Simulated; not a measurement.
# La3Mg3Au3, PBE: a self-consistent calculation at fixed positions

Program: an electronic-structure code (development build), plane waves with its own PAW datasets. The cell is disordered. It was generated, and needn't be a real material.

## Input

Lengths are in Å, energies in eV and positions fractional. Keys for the starting density, mixing and convergence are left out.

```yaml
crystal:
  lattice:
    - [6.759004, -1.672426, -0.257965]
    - [0.47468, 6.526586, 2.197296]
    - [-0.677299, -0.056345, 5.40985]
  atoms:
    - { symbol: La, position: [0.176542, 0.290926, 0.213083] }
    - { symbol: La, position: [0.059048, 0.794424, 0.744519] }
    - { symbol: La, position: [0.842282, 0.253662, 0.660592] }
    - { symbol: Mg, position: [0.825579, 0.749752, 0.215179] }
    - { symbol: Mg, position: [0.292187, 0.842922, 0.272433] }
    - { symbol: Mg, position: [0.576451, 0.82909, 0.695059] }
    - { symbol: Au, position: [0.648159, 0.448575, 0.993835] }
    - { symbol: Au, position: [0.421418, 0.112758, 0.834477] }
    - { symbol: Au, position: [0.315241, 0.491873, 0.665136] }
kpoints:
  mp_grid: { grid: [3, 3, 4], shift: [0.0, 0.5, 0.0] }
magnetization:
  spin_polarized: false
scf:
  occupations: { method: fermi_dirac }
  lower_state_search: "off"
hamiltonian:
  pseudopotentials: { kind: paw }
  xc: pbe
basis:
  ecutwfc: 420
```

## Result

- Free energy: -63971.7570 eV per cell, -7107.9730 eV per atom (its zero depends on the PAW datasets)
- Energy extrapolated to zero smearing: -63971.6264 eV per cell
- Valence electrons: 120
- k-points at the start of the run: 19
- Spin: not polarised

Electrons near each atom are the smooth valence density's integral over a sphere (radii in Å: La 1.40, Mg 1.40, Au 1.40). The spheres may overlap, only waves up to 11 Å⁻¹ are summed, and the values aren't ionic charges.

| Atom | Electrons |
|---|---|
| La 1 | 8.19 |
| La 2 | 8.30 |
| La 3 | 8.22 |
| Mg 4 | 8.91 |
| Mg 5 | 9.04 |
| Mg 6 | 9.07 |
| Au 7 | 17.85 |
| Au 8 | 17.90 |
| Au 9 | 17.96 |

Long-wave Fourier components of the smooth valence density, as its integral over the cell times exp(-iG·r), in electrons:

| h k l | d, Å | Re | Im |
|---|---|---|---|
| 1 0 0 | 6.822 | -21.7 | -10.3 |
| 0 1 0 | 6.531 | -10.9 | -1.31 |
| 0 0 1 | 5.174 | 11.2 | 26.0 |
| 1 -1 0 | 5.068 | 4.21 | -12.4 |
| 0 1 1 | 4.750 | 7.11 | -10.4 |
| 1 1 0 | 4.431 | -2.80 | 1.91 |
| 1 0 -1 | 4.360 | -15.8 | 31.8 |
| 1 -1 -1 | 4.320 | 10.5 | -23.7 |
| 1 0 1 | 3.920 | -4.30 | -6.13 |
| 0 1 -1 | 3.597 | -13.0 | -7.08 |
| 1 1 1 | 3.579 | -15.5 | -8.10 |
| 2 0 0 | 3.411 | -13.4 | 8.81 |
| 0 2 0 | 3.266 | -1.77 | 14.1 |
| 2 -1 0 | 3.204 | 14.0 | 10.4 |

This state isn't known to be the ground state.
